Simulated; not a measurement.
# TbAl2Si2La2F2O2, a composed functional +U: a self-consistent calculation at fixed positions

Program: an electronic-structure code (development build), plane waves with its own PAW datasets. The cell is a stack of two films. It was generated, and needn't be a real material.

## Input

Lengths are in Å, energies in eV and positions fractional. Keys for the starting density, mixing and convergence are left out.

```yaml
crystal:
  lattice:
    - [5.969816, -0.048684, -0.009326]
    - [-0.032397, 3.968048, 0.028133]
    - [-0.012626, 0.057232, 8.128974]
  atoms:
    - { symbol: Tb, position: [0.773075, 0.264517, 0.081569] }
    - { symbol: Al, position: [0.411855, 0.775767, 0.223632] }
    - { symbol: Al, position: [0.121622, 0.28999, 0.391278] }
    - { symbol: Si, position: [0.034664, 0.795306, 0.227332] }
    - { symbol: Si, position: [0.508671, 0.27668, 0.394411] }
    - { symbol: La, position: [0.800893, 0.350288, 0.60448] }
    - { symbol: La, position: [0.225499, 0.869668, 0.818129] }
    - { symbol: F, position: [0.526288, 0.869147, 0.598534] }
    - { symbol: F, position: [0.513095, 0.354144, 0.826889] }
    - { symbol: O, position: [0.032173, 0.873036, 0.603029] }
    - { symbol: O, position: [0.025937, 0.370768, 0.823964] }
kpoints:
  mp_grid: { grid: [3, 5, 3], shift: [0.5, 0.0, 0.5] }
magnetization:
  spin_polarized: false
scf:
  occupations: { method: methfessel_paxton, width: 0.0796 }
hamiltonian:
  pseudopotentials: { kind: paw }
  xc: { exchange: r2scan, correlation: pbe }
  hubbard:
    projectors: all-electron-ortho-atomic
    sites: [{ species: Tb, l: f, u_eff: 4.79 }]
basis:
  ecutwfc: 500
```

## Result

- Free energy: -27600.7944 eV per cell, -2509.1631 eV per atom (its zero depends on the PAW datasets)
- Energy extrapolated to zero smearing: -27600.7944 eV per cell
- Valence electrons: 81
- k-points at the start of the run: 23
- Spin: not polarised

Electrons near each atom are the smooth valence density's integral over a sphere (radii in Å: Tb 1.40, Al 1.40, Si 1.40, La 1.40, F 0.96, O 0.95). The spheres may overlap, only waves up to 11 Å⁻¹ are summed, and the values aren't ionic charges.

| Atom | Electrons |
|---|---|
| Tb 1 | 16.68 |
| Al 2 | 2.35 |
| Al 3 | 2.38 |
| Si 4 | 3.67 |
| Si 5 | 3.73 |
| La 6 | 8.53 |
| La 7 | 8.40 |
| F 8 | 6.76 |
| F 9 | 6.76 |
| O 10 | 5.78 |
| O 11 | 5.78 |

Eigenvalues of the Hubbard occupation matrices (for one spin):

- Tb 1 4f: 0.01 0.01 0.03 1.00 1.00 1.00 1.00

Long-wave Fourier components of the smooth valence density, as its integral over the cell times exp(-iG·r), in electrons:

| h k l | d, Å | Re | Im |
|---|---|---|---|
| 0 0 1 | 8.128 | 3.51 | 14.8 |
| 1 0 0 | 5.969 | 3.84 | 12.4 |
| 1 0 -1 | 4.818 | -5.90 | 5.26 |
| 1 0 1 | 4.804 | 10.3 | 4.88 |
| 0 0 2 | 4.064 | -1.05 | -12.7 |
| 0 1 0 | 3.967 | -0.17 | -14.5 |
| 0 1 1 | 3.585 | -9.42 | -14.3 |
| 0 1 -1 | 3.546 | -2.38 | -13.8 |
| 1 0 -2 | 3.364 | -19.5 | 15.2 |
| 1 0 2 | 3.355 | 18.6 | 7.85 |
| 1 -1 0 | 3.329 | -19.8 | -6.45 |
| 1 1 0 | 3.280 | 18.7 | -7.19 |
| 1 -1 -1 | 3.095 | -11.0 | -1.38 |
| 1 -1 1 | 3.066 | -4.43 | 0.53 |

This state isn't known to be the ground state.
